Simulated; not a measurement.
# IrAuLi2, PBE: a self-consistent calculation at fixed positions

Program: an electronic-structure code (development build), plane waves with its own PAW datasets. The cell is a known structure type with other elements put in, then strained and with its atoms displaced. It was generated, and needn't be a real material.

## Input

Lengths are in Å, energies in eV and positions fractional. Keys for the starting density, mixing and convergence are left out.

```yaml
crystal:
  lattice:
    - [-0.002527, 3.00897, 2.970026]
    - [3.003817, 0.002225, 2.965274]
    - [3.014039, 3.014439, -0.007996]
  atoms:
    - { symbol: Ir, position: [0.006088, 0.985796, 0.99498] }
    - { symbol: Au, position: [0.735515, 0.754477, 0.808191] }
    - { symbol: Li, position: [0.569254, 0.439833, 0.469969] }
    - { symbol: Li, position: [0.155611, 0.272961, 0.323787] }
kpoints:
  mp_grid: { grid: [5, 5, 5], shift: [0.5, 0.0, 0.0] }
magnetization:
  spin_polarized: false
scf:
  occupations: { method: fermi_dirac }
  lower_state_search: "off"
hamiltonian:
  pseudopotentials: { kind: paw }
  xc: pbe
basis:
  ecutwfc: 420
```

## Result

- Free energy: -25493.1615 eV per cell, -6373.2904 eV per atom (its zero depends on the PAW datasets)
- Energy extrapolated to zero smearing: -25493.1180 eV per cell
- Valence electrons: 42
- k-points at the start of the run: 63
- Spin: not polarised

Electrons near each atom are the smooth valence density's integral over a sphere (radii in Å: Ir 1.40, Au 1.40, Li 1.40). The spheres may overlap, only waves up to 11 Å⁻¹ are summed, and the values aren't ionic charges.

| Atom | Electrons |
|---|---|
| Ir 1 | 16.13 |
| Au 2 | 18.21 |
| Li 3 | 3.34 |
| Li 4 | 3.33 |

Long-wave Fourier components of the smooth valence density, as its integral over the cell times exp(-iG·r), in electrons:

| h k l | d, Å | Re | Im |
|---|---|---|---|
| 0 0 1 | 3.470 | 13.1 | 10.4 |
| 1 0 0 | 3.462 | 9.41 | 11.7 |
| 1 1 1 | 3.458 | 5.38 | -9.74 |
| 0 1 0 | 3.454 | 9.42 | 11.3 |
| 1 0 1 | 3.011 | -1.29 | 2.43 |
| 0 1 1 | 3.010 | -0.83 | 7.86 |
| 1 1 0 | 2.972 | -1.49 | -1.15 |
| 1 1 2 | 2.131 | 15.2 | -4.30 |
| 1 -1 0 | 2.126 | 16.2 | 0.04 |
| 1 0 -1 | 2.119 | 15.1 | 3.39 |
| 0 1 -1 | 2.116 | 16.3 | 3.64 |
| 2 1 1 | 2.114 | 16.7 | -0.96 |
| 1 2 1 | 2.110 | 16.3 | -0.92 |
| 0 1 2 | 1.817 | 0.75 | -3.76 |

This state isn't known to be the ground state.
